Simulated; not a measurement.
# Se6Ge2Ru4, r2SCAN: a self-consistent calculation at fixed positions

Program: an electronic-structure code (development build), plane waves with its own PAW datasets. The cell is a known structure type with other elements put in, then strained and with its atoms displaced. It was generated, and needn't be a real material.

## Input

Lengths are in Å, energies in eV and positions fractional. Keys for the starting density, mixing and convergence are left out.

```yaml
crystal:
  lattice:
    - [3.301874, 5.757888, 0.031916]
    - [3.456678, -5.847397, -0.018369]
    - [2.201872, -0.056705, -6.462492]
  atoms:
    - { symbol: Se, position: [0.772246, 0.279722, 0.0074] }
    - { symbol: Se, position: [0.227683, 0.728897, 0.504625] }
    - { symbol: Ge, position: [0.460197, 0.267788, 0.890166] }
    - { symbol: Ge, position: [0.266685, 0.450696, 0.402257] }
    - { symbol: Se, position: [0.049305, 0.91888, 0.007529] }
    - { symbol: Se, position: [0.908736, 0.044066, 0.521499] }
    - { symbol: Ru, position: [0.781489, 0.951176, 0.900679] }
    - { symbol: Ru, position: [0.961778, 0.80582, 0.368185] }
    - { symbol: Ru, position: [0.639116, 0.125904, 0.388159] }
    - { symbol: Ru, position: [0.102134, 0.601587, 0.88388] }
    - { symbol: Se, position: [0.39523, 0.585965, 0.993839] }
    - { symbol: Se, position: [0.607183, 0.395868, 0.511335] }
kpoints:
  mp_grid: { grid: [3, 3, 3], shift: [0.0, 0.5, 0.5] }
magnetization:
  spin_polarized: false
scf:
  occupations: { method: methfessel_paxton, width: 0.0348 }
  lower_state_search: "off"
hamiltonian:
  pseudopotentials: { kind: paw }
  xc: r2scan
basis:
  ecutwfc: 500
```

## Result

- Free energy: -65032.8690 eV per cell, -5419.4058 eV per atom (its zero depends on the PAW datasets)
- Energy extrapolated to zero smearing: -65032.8689 eV per cell
- Valence electrons: 188
- k-points at the start of the run: 14
- Spin: not polarised

Electrons near each atom are the smooth valence density's integral over a sphere (radii in Å: Se 1.40, Ge 1.40, Ru 1.40). The spheres may overlap, only waves up to 11 Å⁻¹ are summed, and the values aren't ionic charges.

| Atom | Electrons |
|---|---|
| Se 1 | 15.76 |
| Se 2 | 15.40 |
| Ge 3 | 13.05 |
| Ge 4 | 12.99 |
| Se 5 | 15.67 |
| Se 6 | 15.52 |
| Ru 7 | 15.49 |
| Ru 8 | 15.47 |
| Ru 9 | 15.30 |
| Ru 10 | 15.64 |
| Se 11 | 15.38 |
| Se 12 | 15.36 |

Long-wave Fourier components of the smooth valence density, as its integral over the cell times exp(-iG·r), in electrons:

| h k l | d, Å | Re | Im |
|---|---|---|---|
| 0 0 1 | 6.467 | 1.23 | 1.49 |
| 1 -1 0 | 5.801 | -4.61 | 0.54 |
| 0 1 0 | 5.658 | 1.48 | 1.34 |
| 1 0 0 | 5.552 | 12.0 | 7.27 |
| 0 1 1 | 5.036 | -1.33 | -2.87 |
| 1 0 1 | 4.932 | 2.53 | -1.45 |
| 1 -1 -1 | 4.337 | 3.71 | 3.97 |
| 1 -1 1 | 4.300 | -0.18 | 2.83 |
| 0 1 -1 | 3.757 | -2.97 | 2.87 |
| 1 0 -1 | 3.737 | 0.20 | 3.13 |
| 1 -2 0 | 3.343 | 22.7 | -6.31 |
| 1 1 1 | 3.322 | -3.77 | -7.60 |
| 2 -1 0 | 3.278 | 12.2 | 1.07 |
| 0 1 2 | 3.236 | -3.07 | -2.96 |

This state isn't known to be the ground state.
